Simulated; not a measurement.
# Al2HgS4, PBE: a self-consistent calculation at fixed positions

Program: an electronic-structure code (development build), plane waves with its own PAW datasets. The cell is strained, with displaced atoms. It was generated, and needn't be a real material.

## Input

Lengths are in Å, energies in eV and positions fractional. Keys for the starting density, mixing and convergence are left out.

```yaml
crystal:
  lattice:
    - [0.003117, 5.594024, 0.063329]
    - [5.558733, 0.003117, -0.012013]
    - [2.792154, 2.739373, -5.163857]
  atoms:
    - { symbol: Al, position: [0.527332, 0.521976, 0.975032] }
    - { symbol: Hg, position: [0.993828, 0.958658, 0.006453] }
    - { symbol: Al, position: [0.776239, 0.25518, 0.487167] }
    - { symbol: S, position: [0.414674, 0.409171, 0.74768] }
    - { symbol: S, position: [0.57695, 0.107789, 0.270517] }
    - { symbol: S, position: [0.87028, 0.856255, 0.708639] }
    - { symbol: S, position: [0.152262, 0.620466, 0.275445] }
kpoints:
  mp_grid: { grid: [4, 4, 4], shift: [0.5, 0.5, 0.0] }
magnetization:
  spin_polarized: false
scf:
  occupations: { method: fermi_dirac }
  lower_state_search: "off"
hamiltonian:
  pseudopotentials: { kind: paw }
  xc: pbe
basis:
  ecutwfc: 420
```

## Result

- Free energy: -18501.5864 eV per cell, -2643.0838 eV per atom (its zero depends on the PAW datasets)
- Energy extrapolated to zero smearing: -18501.5864 eV per cell
- Valence electrons: 50
- k-points at the start of the run: 32
- Spin: not polarised

Electrons near each atom are the smooth valence density's integral over a sphere (radii in Å: Al 1.40, Hg 1.40, S 1.32). The spheres may overlap, only waves up to 11 Å⁻¹ are summed, and the values aren't ionic charges.

| Atom | Electrons |
|---|---|
| Al 1 | 2.55 |
| Hg 2 | 18.58 |
| Al 3 | 2.09 |
| S 4 | 5.40 |
| S 5 | 5.27 |
| S 6 | 5.49 |
| S 7 | 5.36 |

Long-wave Fourier components of the smooth valence density, as its integral over the cell times exp(-iG·r), in electrons:

| h k l | d, Å | Re | Im |
|---|---|---|---|
| 0 0 1 | 5.189 | 14.2 | -0.56 |
| 1 0 0 | 4.971 | 13.0 | 1.75 |
| 0 1 1 | 4.909 | 13.1 | 2.57 |
| 0 1 0 | 4.891 | 13.6 | 4.30 |
| 1 0 1 | 4.877 | 11.8 | -1.46 |
| 1 1 1 | 3.945 | 14.8 | 3.90 |
| 1 -1 0 | 3.940 | 14.7 | -3.62 |
| 1 -1 -1 | 3.167 | 13.6 | -13.9 |
| 1 1 0 | 3.160 | 13.6 | 14.6 |
| 1 1 2 | 3.121 | 13.3 | -7.39 |
| 1 -1 1 | 3.110 | 13.8 | 7.71 |
| 1 0 -1 | 2.972 | 12.9 | 0.31 |
| 0 1 2 | 2.943 | 13.2 | 0.49 |
| 0 1 -1 | 2.931 | 11.5 | 4.19 |

This state isn't known to be the ground state.
